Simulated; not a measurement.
# F12Sb2Ba, r2SCAN: a self-consistent calculation at fixed positions

Program: an electronic-structure code (development build), plane waves with its own PAW datasets. The cell matches entry 1536716 of the Crystallography Open Database, at 1.005 times its volume per atom.

## Input

Lengths are in Å, energies in eV and positions fractional. Keys for the starting density, mixing and convergence are left out.

```yaml
crystal:
  lattice:
    - [4.8928118, 0.0, 0.0]
    - [-2.26763047, 4.54816154, 0.0]
    - [-1.53757487, -3.21669574, 7.87096669]
  atoms:
    - { symbol: F, position: [0.297, 0.864, 0.515] }
    - { symbol: Sb, position: [0.898, 0.617, 0.395] }
    - { symbol: Sb, position: [0.578, 0.264, 0.896] }
    - { symbol: F, position: [0.18, 0.017, 0.771] }
    - { symbol: F, position: [0.797, 0.852, 0.515] }
    - { symbol: F, position: [0.477, 0.5, 0.021] }
    - { symbol: F, position: [0.633, 0.482, 0.771] }
    - { symbol: F, position: [0.679, 0.029, 0.771] }
    - { symbol: F, position: [0.999, 0.382, 0.27] }
    - { symbol: F, position: [0.501, 0.37, 0.27] }
    - { symbol: F, position: [0.522, 0.047, 0.021] }
    - { symbol: F, position: [0.953, 0.835, 0.27] }
    - { symbol: F, position: [0.975, 0.511, 0.021] }
    - { symbol: Ba, position: [0.0, 0.0, 0.0] }
    - { symbol: F, position: [0.843, 0.4, 0.515] }
kpoints:
  mp_grid: { grid: [5, 4, 3], shift: [0.0, 0.5, 0.0] }
magnetization:
  spin_polarized: false
scf:
  occupations: { method: fermi_dirac }
  lower_state_search: "off"
hamiltonian:
  pseudopotentials: { kind: paw }
  xc: r2scan
basis:
  ecutwfc: 500
```

## Result

- Free energy: -28673.1792 eV per cell, -1911.5453 eV per atom (its zero depends on the PAW datasets)
- Energy extrapolated to zero smearing: -28673.1792 eV per cell
- Valence electrons: 124
- k-points at the start of the run: 30
- Spin: not polarised

Electrons near each atom are the smooth valence density's integral over a sphere (radii in Å: F 0.96, Sb 1.40, Ba 1.40). The spheres may overlap, only waves up to 11 Å⁻¹ are summed, and the values aren't ionic charges.

| Atom | Electrons |
|---|---|
| F 1 | 6.97 |
| Sb 2 | 17.95 |
| Sb 3 | 17.77 |
| F 4 | 6.99 |
| F 5 | 6.98 |
| F 6 | 6.98 |
| F 7 | 6.96 |
| F 8 | 6.97 |
| F 9 | 6.98 |
| F 10 | 6.98 |
| F 11 | 7.01 |
| F 12 | 6.97 |
| F 13 | 6.99 |
| Ba 14 | 7.66 |
| F 15 | 6.98 |

Long-wave Fourier components of the smooth valence density, as the integral over the cell of the density times exp(-iG·r), in electrons:

| h k l | d, Å | Re | Im |
|---|---|---|---|
| 0 0 1 | 7.871 | 7.92 | -0.97 |
| 0 1 -1 | 4.484 | -5.76 | -39.5 |
| 1 0 -1 | 4.294 | -17.5 | 15.2 |
| 1 -1 0 | 4.235 | -4.98 | -34.5 |
| 0 1 0 | 4.210 | -6.59 | -4.74 |
| 1 0 0 | 4.124 | 3.66 | 24.0 |
| 0 0 2 | 3.936 | 10.8 | 21.2 |
| 1 -1 1 | 3.785 | 3.29 | -0.55 |
| 1 -1 -1 | 3.676 | 2.51 | 3.31 |
| 0 1 -2 | 3.644 | -6.31 | 15.5 |
| 1 0 -2 | 3.494 | 10.5 | 1.90 |
| 0 1 1 | 3.238 | 9.58 | -3.45 |
| 1 0 1 | 3.233 | -20.3 | -22.1 |
| 1 -1 2 | 2.935 | 3.11 | -0.17 |

This state isn't known to be the ground state.
